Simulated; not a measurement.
# TmLaS2, r2SCAN: a self-consistent calculation at fixed positions

Program: an electronic-structure code (development build), plane waves with its own PAW datasets. The cell is a known structure type with other elements put in, then strained and with its atoms displaced. It was generated, and needn't be a real material.

## Input

Lengths are in Å, energies in eV and positions fractional. Keys for the starting density, mixing and convergence are left out.

```yaml
crystal:
  lattice:
    - [3.914398, -0.006211, -0.025617]
    - [-1.962578, 3.419455, -0.057159]
    - [-2.005582, 0.994952, 7.304561]
  atoms:
    - { symbol: Tm, position: [0.056754, 0.015505, 0.019039] }
    - { symbol: La, position: [0.550464, 0.457494, 0.468777] }
    - { symbol: S, position: [0.226456, 0.771288, 0.691572] }
    - { symbol: S, position: [0.831518, 0.290007, 0.268968] }
kpoints:
  mp_grid: { grid: [5, 5, 3], shift: [0.0, 0.0, 0.0] }
magnetization:
  spin_polarized: false
scf:
  occupations: { method: cold, width: 0.1021 }
  lower_state_search: standard
hamiltonian:
  pseudopotentials: { kind: paw }
  xc: r2scan
basis:
  ecutwfc: 500
```

## Result

- Free energy: -21005.3711 eV per cell, -5251.3428 eV per atom (its zero depends on the PAW datasets)
- Energy extrapolated to zero smearing: -21005.3781 eV per cell
- Valence electrons: 46
- k-points at the start of the run: 38
- Spin: not polarised

Electrons near each atom are the smooth valence density's integral over a sphere (radii in Å: Tm 1.40, La 1.40, S 1.32). The spheres may overlap, only waves up to 11 Å⁻¹ are summed, and the values aren't ionic charges.

| Atom | Electrons |
|---|---|
| Tm 1 | 20.81 |
| La 2 | 8.49 |
| S 3 | 5.45 |
| S 4 | 5.62 |

Long-wave Fourier components of the smooth valence density, as its integral over the cell times exp(-iG·r), in electrons:

| h k l | d, Å | Re | Im |
|---|---|---|---|
| 0 0 1 | 7.310 | 9.63 | -4.59 |
| 0 0 2 | 3.655 | 15.8 | -3.72 |
| 0 1 0 | 3.395 | 11.7 | -2.84 |
| 1 -1 -1 | 3.356 | 13.0 | 1.14 |
| 1 0 0 | 3.335 | 13.2 | -4.77 |
| 1 0 -1 | 3.268 | 14.3 | -4.34 |
| 1 -1 0 | 3.257 | 13.9 | -6.87 |
| 0 1 1 | 3.223 | 14.4 | -1.10 |
| 0 1 -1 | 2.953 | 24.6 | -0.98 |
| 1 -1 -2 | 2.879 | 22.3 | -4.53 |
| 1 0 1 | 2.844 | 21.3 | -7.72 |
| 1 0 -2 | 2.724 | 13.0 | 0.13 |
| 1 -1 1 | 2.699 | 12.9 | -3.92 |
| 0 1 2 | 2.643 | 13.6 | -6.66 |

This state isn't known to be the ground state.
